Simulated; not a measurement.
# Se2Sc2, PBE: a self-consistent calculation at fixed positions

Program: an electronic-structure code (development build), plane waves with its own PAW datasets. The cell is strained, with displaced atoms. It was generated, and needn't be a real material.

## Input

Lengths are in Å, energies in eV and positions fractional. Keys for the starting density, mixing and convergence are left out.

```yaml
crystal:
  lattice:
    - [-2.669154, -0.001137, 2.675466]
    - [2.620083, -0.068831, 2.626394]
    - [-0.067693, 5.247339, -0.069968]
  atoms:
    - { symbol: Se, position: [0.978475, 0.069301, 0.559499] }
    - { symbol: Se, position: [0.547919, 0.49488, 0.04718] }
    - { symbol: Sc, position: [0.972211, 0.928512, 0.057173] }
    - { symbol: Sc, position: [0.618353, 0.564571, 0.52384] }
kpoints:
  mp_grid: { grid: [5, 5, 4], shift: [0.5, 0.5, 0.0] }
magnetization:
  spin_polarized: false
scf:
  occupations: { method: fermi_dirac }
  lower_state_search: "off"
hamiltonian:
  pseudopotentials: { kind: paw }
  xc: pbe
basis:
  ecutwfc: 420
```

## Result

- Free energy: -15213.8489 eV per cell, -3803.4622 eV per atom (its zero depends on the PAW datasets)
- Energy extrapolated to zero smearing: -15213.8037 eV per cell
- Valence electrons: 54
- k-points at the start of the run: 51
- Spin: not polarised

Electrons near each atom are the smooth valence density's integral over a sphere (radii in Å: Se 1.40, Sc 1.40). The spheres may overlap, only waves up to 11 Å⁻¹ are summed, and the values aren't ionic charges.

| Atom | Electrons |
|---|---|
| Se 1 | 15.52 |
| Se 2 | 15.48 |
| Sc 3 | 9.94 |
| Sc 4 | 10.10 |

Long-wave Fourier components of the smooth valence density, as the integral over the cell of the density times exp(-iG·r), in electrons:

| h k l | d, Å | Re | Im |
|---|---|---|---|
| 0 0 1 | 5.245 | -0.14 | -0.81 |
| 1 0 0 | 3.779 | 2.35 | 11.9 |
| 0 1 0 | 3.708 | -1.29 | 0.65 |
| 0 1 -1 | 3.082 | -10.9 | 0.16 |
| 1 0 -1 | 3.067 | -9.82 | -5.73 |
| 1 0 1 | 3.065 | -9.50 | 2.58 |
| 0 1 1 | 2.976 | -6.31 | 8.00 |
| 1 1 0 | 2.650 | 26.0 | -7.47 |
| 1 -1 0 | 2.644 | 28.7 | -1.33 |
| 0 0 2 | 2.622 | 25.1 | -17.7 |
| 1 1 -1 | 2.391 | 0.05 | 8.12 |
| 1 -1 1 | 2.386 | -1.96 | -7.86 |
| 1 1 1 | 2.340 | 4.01 | 6.88 |
| 1 -1 -1 | 2.336 | 3.83 | -6.26 |

This state isn't known to be the ground state.
